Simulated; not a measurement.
# Ru3B2Th, PBE with spin-orbit coupling: a self-consistent calculation at fixed positions

Program: an electronic-structure code (development build), plane waves with its own PAW datasets. The cell is strained, with displaced atoms. It was generated, and needn't be a real material.

## Input

Lengths are in Å, energies in eV and positions fractional. Keys for the starting density, mixing and convergence are left out.

```yaml
crystal:
  lattice:
    - [5.819718, -0.112013, -0.087716]
    - [-3.006865, 4.8705, 0.064884]
    - [-0.048714, 0.013483, 3.141583]
  atoms:
    - { symbol: Ru, position: [0.475486, 0.975458, 0.616595], spin: 2, spin_axis: [-0.0155, 0.00429, 0.99987] }
    - { symbol: Ru, position: [0.492273, 0.540871, 0.569676], spin: 2, spin_axis: [-0.0155, 0.00429, 0.99987] }
    - { symbol: Ru, position: [0.01058, 0.479934, 0.628966], spin: 2, spin_axis: [-0.0155, 0.00429, 0.99987] }
    - { symbol: B, position: [0.311987, 0.619372, 0.015105] }
    - { symbol: B, position: [0.684836, 0.329918, 0.887217] }
    - { symbol: Th, position: [0.989447, 0.99703, 0.926541] }
kpoints:
  mp_grid: { grid: [4, 4, 6], shift: [0.5, 0.5, 0.0] }
magnetization:
  noncollinear: true
  spin_orbit: true
scf:
  occupations: { method: gaussian, width: 0.0182 }
hamiltonian:
  pseudopotentials: { kind: paw_fr }
  xc: pbe
basis:
  ecutwfc: 420
```

## Result

- Free energy: -31259.0117 eV per cell, -5209.8353 eV per atom (its zero depends on the PAW datasets)
- Energy extrapolated to zero smearing: -31259.0114 eV per cell
- Valence electrons: 66
- k-points at the start of the run: 96
- Spin: spinor wavefunctions, with every site's spin moment under 0.01 μB

Electrons near each atom are the smooth valence density's integral over a sphere (radii in Å: Ru 1.40, B 1.15, Th 1.40). The spheres may overlap, only waves up to 11 Å⁻¹ are summed, and the values aren't ionic charges.

| Atom | Electrons |
|---|---|
| Ru 1 | 15.53 |
| Ru 2 | 15.57 |
| Ru 3 | 15.85 |
| B 4 | 3.54 |
| B 5 | 3.44 |
| Th 6 | 8.70 |

Long-wave Fourier components of the smooth valence density, as its integral over the cell times exp(-iG·r), in electrons:

| h k l | d, Å | Re | Im |
|---|---|---|---|
| 1 -1 0 | 5.065 | -8.05 | 7.27 |
| 1 0 0 | 4.892 | -7.13 | -3.03 |
| 0 1 0 | 4.812 | -7.81 | 3.36 |
| 0 0 1 | 3.140 | -17.1 | 21.2 |
| 2 -1 0 | 2.907 | -2.58 | 0.61 |
| 1 -2 0 | 2.856 | -2.40 | -7.14 |
| 1 1 0 | 2.763 | -3.35 | -4.41 |
| 1 -1 -1 | 2.706 | 8.25 | 4.71 |
| 1 0 -1 | 2.669 | 9.41 | 3.67 |
| 0 1 1 | 2.639 | 7.97 | -5.15 |
| 1 -1 1 | 2.633 | 4.56 | -10.4 |
| 0 1 -1 | 2.620 | 8.49 | 0.94 |
| 1 0 1 | 2.617 | 10.3 | -0.48 |
| 2 -2 0 | 2.533 | 23.7 | 2.22 |

This state isn't known to be the ground state.
